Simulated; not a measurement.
# B2Lu, PBE0: a self-consistent calculation at fixed positions

Program: an electronic-structure code (development build), plane waves with its own PAW datasets. The cell matches entry 1510749 of the Crystallography Open Database, at 0.992 times its volume per atom.

## Input

Lengths are in Å, energies in eV and positions fractional. Keys for the starting density, mixing and convergence are left out.

```yaml
crystal:
  lattice:
    - [3.235978, 0.0, 0.0]
    - [-1.617989, 2.802439, 0.0]
    - [0.0, 0.0, 3.696707]
  atoms:
    - { symbol: B, position: [0.3333, 0.6667, 0.5] }
    - { symbol: B, position: [0.6666, 0.3333, 0.5] }
    - { symbol: Lu, position: [0.0, 0.0, 0.0] }
kpoints:
  mp_grid: { grid: [4, 4, 3], shift: [0, 0, 0] }
magnetization:
  spin_polarized: false
scf:
  occupations: { method: gaussian, width: 0.0474 }
hamiltonian:
  pseudopotentials: { kind: paw }
  xc: pbe0
basis:
  ecutwfc: 420
```

## Result

The hybrid ran on the mesh above. Its free energy and density were then corrected to a 6×6×5 mesh, by adding the change that a PBE run showed between the two meshes.

- Free energy: -15044.1733 eV per cell, -5014.7244 eV per atom (its zero depends on the PAW datasets)
- Valence electrons: 31
- k-points at the start of the run: 14
- Spin: not polarised

Electrons near each atom are the smooth valence density's integral over a sphere (radii in Å: B 1.15, Lu 1.40). The spheres may overlap, only waves up to 11 Å⁻¹ are summed, and the values aren't ionic charges.

| Atom | Electrons |
|---|---|
| B 1 | 3.07 |
| B 2 | 3.07 |
| Lu 3 | 23.20 |

Long-wave Fourier components of the smooth valence density, as its integral over the cell times exp(-iG·r), in electrons:

| h k l | d, Å | Re | Im |
|---|---|---|---|
| 0 0 1 | 3.697 | 15.5 | 0.00 |
| 1 0 0 | 2.802 | 15.2 | 0.00 |
| 1 -1 0 | 2.802 | 15.2 | 0.00 |
| 0 1 0 | 2.802 | 15.2 | 0.00 |
| 1 0 1 | 2.233 | 14.7 | 0.00 |
| 1 0 -1 | 2.233 | 14.7 | 0.00 |
| 1 -1 1 | 2.233 | 14.7 | 0.00 |
| 1 -1 -1 | 2.233 | 14.7 | 0.00 |
| 0 1 1 | 2.233 | 14.7 | 0.00 |
| 0 1 -1 | 2.233 | 14.7 | 0.00 |
| 0 0 2 | 1.848 | 12.1 | 0.00 |
| 2 -1 0 | 1.618 | 9.81 | 0.00 |
| 1 1 0 | 1.618 | 9.81 | 0.00 |
| 1 -2 0 | 1.618 | 9.81 | 0.00 |

This state isn't known to be the ground state.
